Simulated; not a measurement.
# PdSc, a composed functional: a self-consistent calculation at fixed positions

Program: an electronic-structure code (development build), plane waves with its own PAW datasets. The cell matches entry 1523179 of the Crystallography Open Database, at 1.018 times its volume per atom.

## Input

Lengths are in Å, energies in eV and positions fractional. Keys for the starting density, mixing and convergence are left out.

```yaml
crystal:
  lattice:
    - [3.30282925, 0.0, 0.0]
    - [0.0, 3.30282925, 0.0]
    - [0.0, 0.0, 3.30282925]
  atoms:
    - { symbol: Pd, position: [0.0, 0.0, 0.0] }
    - { symbol: Sc, position: [0.5, 0.5, 0.5] }
kpoints:
  mp_grid: { grid: [5, 5, 5], shift: [0.0, 0.0, 0.0] }
magnetization:
  spin_polarized: false
scf:
  occupations: { method: methfessel_paxton, width: 0.0497 }
  lower_state_search: "off"
hamiltonian:
  pseudopotentials: { kind: paw }
  xc: { exchange: { b88: 0.67, pbe: 0.33 }, correlation: pbesol }
basis:
  ecutwfc: 420
```

## Result

- Free energy: -9137.8905 eV per cell, -4568.9453 eV per atom (its zero depends on the PAW datasets)
- Energy extrapolated to zero smearing: -9137.8900 eV per cell
- Valence electrons: 29
- k-points at the start of the run: 10
- Spin: not polarised

Electrons near each atom are the smooth valence density's integral over a sphere (radii in Å: Pd 1.40, Sc 1.40). The spheres may overlap, only waves up to 11 Å⁻¹ are summed, and the values aren't ionic charges.

| Atom | Electrons |
|---|---|
| Pd 1 | 17.38 |
| Sc 2 | 9.59 |

Long-wave Fourier components of the smooth valence density, as its integral over the cell times exp(-iG·r), in electrons:

| h k l | d, Å | Re | Im |
|---|---|---|---|
| 0 0 1 | 3.303 | 5.74 | 0.00 |
| 0 1 0 | 3.303 | 5.74 | 0.00 |
| 1 0 0 | 3.303 | 5.74 | 0.00 |
| 0 1 1 | 2.336 | 14.0 | 0.00 |
| 0 1 -1 | 2.336 | 14.0 | 0.00 |
| 1 0 1 | 2.336 | 14.0 | 0.00 |
| 1 0 -1 | 2.336 | 14.0 | 0.00 |
| 1 1 0 | 2.336 | 14.0 | 0.00 |
| 1 -1 0 | 2.336 | 14.0 | 0.00 |
| 1 1 1 | 1.907 | 2.95 | 0.00 |
| 1 1 -1 | 1.907 | 2.95 | 0.00 |
| 1 -1 1 | 1.907 | 2.95 | 0.00 |
| 1 -1 -1 | 1.907 | 2.95 | 0.00 |
| 0 0 2 | 1.651 | 8.18 | 0.00 |

This state isn't known to be the ground state.
